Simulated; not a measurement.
# Al2O4Cu2, PBE +U: a self-consistent calculation at fixed positions

Program: an electronic-structure code (development build), plane waves with its own PAW datasets. The cell matches entry 1537362 of the Crystallography Open Database, at 0.993 times its volume per atom.

## Input

Lengths are in Å, energies in eV and positions fractional. Keys for the starting density, mixing and convergence are left out.

```yaml
crystal:
  lattice:
    - [11.07266421, 1.29872329, 2.44779575]
    - [5.18960478, 2.77099483, 0.0]
    - [0.69345465, -1.29872329, -2.44779575]
  atoms:
    - { symbol: Al, position: [0.0, 0.5, 0.5] }
    - { symbol: Al, position: [0.5, 0.5, 0.0] }
    - { symbol: O, position: [0.12, 0.12, 0.0] }
    - { symbol: O, position: [0.62, 0.12, 0.5] }
    - { symbol: O, position: [0.38, 0.88, 0.5] }
    - { symbol: O, position: [0.88, 0.88, 0.0] }
    - { symbol: Cu, position: [0.0, 0.0, 0.0] }
    - { symbol: Cu, position: [0.5, 0.0, 0.5] }
kpoints:
  mp_grid: { grid: [4, 7, 6], shift: [0.0, 0.5, 0.5] }
magnetization:
  spin_polarized: true
scf:
  occupations: { method: fermi_dirac }
hamiltonian:
  pseudopotentials: { kind: paw }
  xc: pbe
  hubbard:
    projectors: all-electron-ortho-atomic
    sites: [{ species: Cu, l: d, u_eff: 6.94 }]
basis:
  ecutwfc: 420
```

## Result

- Free energy: -16598.2050 eV per cell, -2074.7756 eV per atom (its zero depends on the PAW datasets)
- Energy extrapolated to zero smearing: -16598.2050 eV per cell
- Valence electrons: 68
- k-points at the start of the run: 45
- Spin: collinear, with every site's spin moment under 0.01 μB

Electrons near each atom are the smooth valence density's integral over a sphere (radii in Å: Al 1.40, O 0.95, Cu 1.40). The spheres may overlap, only waves up to 11 Å⁻¹ are summed, and the values aren't ionic charges.

| Atom | Electrons |
|---|---|
| Al 1 | 4.89 |
| Al 2 | 4.89 |
| O 3 | 5.91 |
| O 4 | 5.91 |
| O 5 | 5.91 |
| O 6 | 5.91 |
| Cu 7 | 18.45 |
| Cu 8 | 18.45 |

Long-wave Fourier components of the smooth valence density, as its integral over the cell times exp(-iG·r), in electrons:

| h k l | d, Å | Re | Im |
|---|---|---|---|
| 2 1 0 | 5.647 | 16.9 | 0.00 |
| 4 2 0 | 2.824 | 26.0 | 0.00 |
| 0 1 0 | 2.448 | 37.3 | 0.00 |
| 1 0 1 | 2.448 | 37.3 | 0.00 |
| 1 0 -1 | 2.448 | 37.3 | 0.00 |
| 2 0 0 | 2.375 | 26.9 | 0.00 |
| 1 1 -1 | 2.375 | 26.9 | 0.00 |
| 1 1 1 | 2.375 | 26.9 | 0.00 |
| 2 2 0 | 2.136 | 10.8 | 0.00 |
| 3 1 -1 | 2.136 | 10.8 | 0.00 |
| 3 1 1 | 2.136 | 10.8 | 0.00 |
| 4 1 0 | 1.998 | 13.1 | 0.00 |
| 3 2 -1 | 1.998 | 13.1 | 0.00 |
| 3 2 1 | 1.998 | 13.1 | 0.00 |

This state isn't known to be the ground state.
